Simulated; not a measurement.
# La4Cu4Mg2, r2SCAN: a self-consistent calculation at fixed positions

Program: an electronic-structure code (development build), plane waves with its own PAW datasets. The cell is a known structure type with other elements put in, then strained and with its atoms displaced. It was generated, and needn't be a real material.

## Input

Lengths are in Å, energies in eV and positions fractional. Keys for the starting density, mixing and convergence are left out.

```yaml
crystal:
  lattice:
    - [8.134252, -0.089122, -0.068499]
    - [-0.089122, 7.862351, -0.107974]
    - [-0.033599, -0.052963, 3.858641]
  atoms:
    - { symbol: La, position: [0.17163, 0.673418, 0.521663] }
    - { symbol: La, position: [0.318348, 0.177483, 0.503965] }
    - { symbol: La, position: [0.812748, 0.316845, 0.510438] }
    - { symbol: La, position: [0.682282, 0.841824, 0.459096] }
    - { symbol: Cu, position: [0.363542, 0.871238, 0.993431] }
    - { symbol: Cu, position: [0.132237, 0.370035, 0.025437] }
    - { symbol: Cu, position: [0.616238, 0.095753, 0.990525] }
    - { symbol: Cu, position: [0.865264, 0.623902, 0.018799] }
    - { symbol: Mg, position: [0.011543, 0.996338, 0.001398] }
    - { symbol: Mg, position: [0.503969, 0.478453, 0.019368] }
kpoints:
  mp_grid: { grid: [3, 3, 5], shift: [0.5, 0.5, 0.0] }
magnetization:
  spin_polarized: false
scf:
  occupations: { method: fermi_dirac, width: 0.1281 }
  lower_state_search: "off"
hamiltonian:
  pseudopotentials: { kind: paw }
  xc: r2scan
basis:
  ecutwfc: 500
```

## Result

- Free energy: -55438.0120 eV per cell, -5543.8012 eV per atom (its zero depends on the PAW datasets)
- Energy extrapolated to zero smearing: -55437.7816 eV per cell
- Valence electrons: 140
- k-points at the start of the run: 23
- Spin: not polarised

Electrons near each atom are the smooth valence density's integral over a sphere (radii in Å: La 1.40, Cu 1.40, Mg 1.40). The spheres may overlap, only waves up to 11 Å⁻¹ are summed, and the values aren't ionic charges.

| Atom | Electrons |
|---|---|
| La 1 | 8.23 |
| La 2 | 8.24 |
| La 3 | 8.21 |
| La 4 | 8.22 |
| Cu 5 | 18.50 |
| Cu 6 | 18.49 |
| Cu 7 | 18.58 |
| Cu 8 | 18.46 |
| Mg 9 | 8.90 |
| Mg 10 | 8.89 |

Long-wave Fourier components of the smooth valence density, as its integral over the cell times exp(-iG·r), in electrons:

| h k l | d, Å | Re | Im |
|---|---|---|---|
| 1 0 0 | 8.132 | -0.90 | -1.47 |
| 0 1 0 | 7.859 | 3.31 | 0.54 |
| 1 -1 0 | 5.716 | -21.7 | -0.63 |
| 1 1 0 | 5.588 | -25.7 | 0.97 |
| 2 0 0 | 4.066 | -3.57 | -2.42 |
| 0 2 0 | 3.929 | 6.76 | 3.81 |
| 0 0 1 | 3.857 | 57.2 | -4.04 |
| 2 -1 0 | 3.645 | 30.1 | -0.38 |
| 2 1 0 | 3.578 | -26.8 | -5.98 |
| 1 -2 0 | 3.570 | -34.2 | 6.91 |
| 1 0 -1 | 3.509 | -2.28 | 0.60 |
| 1 2 0 | 3.507 | 25.2 | 3.58 |
| 0 1 -1 | 3.501 | 1.33 | -2.10 |
| 1 0 1 | 3.462 | -0.29 | -3.86 |

This state isn't known to be the ground state.
